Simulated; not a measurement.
# N, a composed functional: a self-consistent calculation at fixed positions

Program: an electronic-structure code (development build), plane waves with its own PAW datasets. The system is an isolated atom, molecule or cluster in a periodic box.

## Input

Lengths are in Å, energies in eV and positions fractional. Keys for the starting density, mixing and convergence are left out.

```yaml
crystal:
  lattice:
    - [9.164562, 0.0, 0.0]
    - [0.0, 8.699317, 0.0]
    - [0.0, 0.0, 9.773148]
  atoms:
    - { symbol: "N", position: [0.399828, 0.048265, 0.432877] }
kpoints:
  mp_grid: { grid: [1, 1, 1], shift: [0.0, 0.0, 0.0] }
magnetization:
  spin_polarized: false
scf:
  occupations: { method: fermi_dirac }
  lower_state_search: "off"
hamiltonian:
  pseudopotentials: { kind: paw }
  xc: { exchange: { slater: 0.34, pbe: 0.66 }, correlation: pbesol }
basis:
  ecutwfc: 420
```

## Result

- Free energy: -370.9774 eV per cell, -370.9774 eV per atom (its zero depends on the PAW datasets)
- Energy extrapolated to zero smearing: -370.7694 eV per cell
- Valence electrons: 5
- k-points at the start of the run: 1
- Spin: not polarised

Electrons near each atom are the smooth valence density's integral over a sphere (radii in Å: N 1.02). The spheres may overlap, only waves up to 11 Å⁻¹ are summed, and the values aren't ionic charges.

| Atom | Electrons |
|---|---|
| N 1 | 3.98 |

Long-wave Fourier components of the smooth valence density, as its integral over the cell times exp(-iG·r), in electrons:

| h k l | d, Å | Re | Im |
|---|---|---|---|
| 0 0 1 | 9.773 | -4.34 | -1.95 |
| 1 0 0 | 9.165 | -3.82 | -2.78 |
| 0 1 0 | 8.699 | 4.49 | -1.40 |
| 1 0 1 | 6.685 | 2.24 | 3.91 |
| 1 0 -1 | 6.685 | 4.41 | 0.93 |
| 0 1 1 | 6.498 | -4.45 | -0.53 |
| 0 1 -1 | 6.498 | -3.35 | 2.97 |
| 1 1 0 | 6.309 | -4.22 | -1.43 |
| 1 -1 0 | 6.309 | -2.65 | -3.57 |
| 1 1 1 | 5.301 | 3.11 | 2.89 |
| 1 1 -1 | 5.301 | 4.23 | -0.41 |
| 1 -1 1 | 5.301 | 0.91 | 4.15 |
| 1 -1 -1 | 5.301 | 3.70 | 2.08 |
| 0 0 2 | 4.887 | 2.75 | 3.09 |

This state isn't known to be the ground state.
